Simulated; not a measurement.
# Pt3In, PBE: a self-consistent calculation at fixed positions

Program: an electronic-structure code (development build), plane waves with its own PAW datasets. The cell matches entry 9009698 of the Crystallography Open Database, at 1.040 times its volume per atom.

## Input

Lengths are in Å, energies in eV and positions fractional. Keys for the starting density, mixing and convergence are left out.

```yaml
crystal:
  lattice:
    - [4.039785, 0.0, 0.0]
    - [0.0, 4.039785, 0.0]
    - [0.0, 0.0, 4.039785]
  atoms:
    - { symbol: Pt, position: [0.5, 0.5, 0.0] }
    - { symbol: Pt, position: [0.0, 0.5, 0.5] }
    - { symbol: Pt, position: [0.5, 0.0, 0.5] }
    - { symbol: In, position: [0.0, 0.0, 0.0] }
kpoints:
  mp_grid: { grid: [5, 5, 5], shift: [0.5, 0.5, 0.5] }
magnetization:
  spin_polarized: false
scf:
  occupations: { method: fermi_dirac }
  lower_state_search: "off"
hamiltonian:
  pseudopotentials: { kind: paw }
  xc: pbe
basis:
  ecutwfc: 420
```

## Result

- Free energy: -43168.3953 eV per cell, -10792.0988 eV per atom (its zero depends on the PAW datasets)
- Energy extrapolated to zero smearing: -43168.3559 eV per cell
- Valence electrons: 67
- k-points at the start of the run: 10
- Spin: not polarised

Electrons near each atom are the smooth valence density's integral over a sphere (radii in Å: Pt 1.40, In 1.40). The spheres may overlap, only waves up to 11 Å⁻¹ are summed, and the values aren't ionic charges.

| Atom | Electrons |
|---|---|
| Pt 1 | 16.99 |
| Pt 2 | 16.99 |
| Pt 3 | 16.99 |
| In 4 | 11.63 |

Long-wave Fourier components of the smooth valence density, as its integral over the cell times exp(-iG·r), in electrons:

| h k l | d, Å | Re | Im |
|---|---|---|---|
| 0 0 1 | 4.040 | -4.14 | 0.00 |
| 0 1 0 | 4.040 | -4.14 | 0.00 |
| 1 0 0 | 4.040 | -4.14 | 0.00 |
| 0 1 1 | 2.857 | -3.14 | 0.00 |
| 0 1 -1 | 2.857 | -3.14 | 0.00 |
| 1 0 1 | 2.857 | -3.14 | 0.00 |
| 1 0 -1 | 2.857 | -3.14 | 0.00 |
| 1 1 0 | 2.857 | -3.14 | 0.00 |
| 1 -1 0 | 2.857 | -3.14 | 0.00 |
| 1 1 1 | 2.332 | 30.1 | 0.00 |
| 1 1 -1 | 2.332 | 30.1 | 0.00 |
| 1 -1 1 | 2.332 | 30.1 | 0.00 |
| 1 -1 -1 | 2.332 | 30.1 | 0.00 |
| 0 0 2 | 2.020 | 24.3 | 0.00 |

This state isn't known to be the ground state.
